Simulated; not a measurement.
# As4H12, a composed functional: a self-consistent calculation at fixed positions

Program: an electronic-structure code (development build), plane waves with its own PAW datasets. The cell is strained, with displaced atoms. It was generated, and needn't be a real material.

## Input

Lengths are in Å, energies in eV and positions fractional. Keys for the starting density, mixing and convergence are left out.

```yaml
crystal:
  lattice:
    - [6.471777, -0.149499, 0.186018]
    - [-0.149499, 6.275368, 0.139831]
    - [0.186018, 0.139831, 6.349827]
  atoms:
    - { symbol: As, position: [0.244354, 0.238519, 0.271059] }
    - { symbol: As, position: [0.248001, 0.747672, 0.759599] }
    - { symbol: As, position: [0.760306, 0.763552, 0.262274] }
    - { symbol: As, position: [0.743313, 0.251926, 0.744744] }
    - { symbol: H, position: [0.190388, 0.491797, 0.995505] }
    - { symbol: H, position: [0.000605, 0.69202, 0.485859] }
    - { symbol: H, position: [0.811433, 0.493219, 0.999718] }
    - { symbol: H, position: [0.012019, 0.319989, 0.491214] }
    - { symbol: H, position: [0.996119, 0.169398, 0.494973] }
    - { symbol: H, position: [0.496569, 0.999975, 0.708317] }
    - { symbol: H, position: [0.003169, 0.808714, 0.498046] }
    - { symbol: H, position: [0.511822, 0.984377, 0.314919] }
    - { symbol: H, position: [0.313681, 0.504654, 0.997689] }
    - { symbol: H, position: [0.492366, 0.99417, 0.178584] }
    - { symbol: H, position: [0.691151, 0.497837, 0.984492] }
    - { symbol: H, position: [0.496783, 0.007991, 0.803603] }
kpoints:
  mp_grid: { grid: [3, 3, 3], shift: [0.5, 0.0, 0.5] }
magnetization:
  spin_polarized: false
scf:
  occupations: { method: methfessel_paxton, width: 0.2004 }
  lower_state_search: "off"
hamiltonian:
  pseudopotentials: { kind: paw }
  xc: { exchange: { rpw86: 0.11, rpbe: 0.89 }, correlation: pbe }
basis:
  ecutwfc: 420
```

## Result

- Free energy: -19637.0302 eV per cell, -1227.3144 eV per atom (its zero depends on the PAW datasets)
- Energy extrapolated to zero smearing: -19637.0192 eV per cell
- Valence electrons: 72
- k-points at the start of the run: 14
- Spin: not polarised

Electrons near each atom are the smooth valence density's integral over a sphere (radii in Å: As 1.40, H 0.66). The spheres may overlap, only waves up to 11 Å⁻¹ are summed, and the values aren't ionic charges.

| Atom | Electrons |
|---|---|
| As 1 | 13.60 |
| As 2 | 13.57 |
| As 3 | 13.52 |
| As 4 | 13.57 |
| H 5 | 0.73 |
| H 6 | 0.79 |
| H 7 | 0.74 |
| H 8 | 0.63 |
| H 9 | 0.62 |
| H 10 | 0.93 |
| H 11 | 0.79 |
| H 12 | 0.66 |
| H 13 | 0.73 |
| H 14 | 0.67 |
| H 15 | 0.74 |
| H 16 | 0.93 |

Long-wave Fourier components of the smooth valence density, as its integral over the cell times exp(-iG·r), in electrons:

| h k l | d, Å | Re | Im |
|---|---|---|---|
| 1 0 0 | 6.458 | 0.96 | -0.12 |
| 0 0 1 | 6.337 | -2.38 | 0.20 |
| 0 1 0 | 6.265 | 1.83 | 0.07 |
| 1 0 1 | 4.664 | -3.16 | -2.32 |
| 1 -1 0 | 4.611 | -2.93 | -0.85 |
| 0 1 1 | 4.562 | -2.94 | -0.64 |
| 1 0 -1 | 4.394 | -3.07 | 1.45 |
| 1 1 0 | 4.391 | -2.63 | 1.21 |
| 0 1 -1 | 4.356 | -3.20 | 3.85 |
| 1 -1 1 | 3.743 | -2.26 | -45.0 |
| 1 1 1 | 3.739 | 2.38 | 44.6 |
| 1 -1 -1 | 3.713 | -3.45 | 44.9 |
| 1 1 -1 | 3.492 | 2.70 | -43.3 |
| 2 0 0 | 3.229 | -38.3 | -0.58 |

This state isn't known to be the ground state.
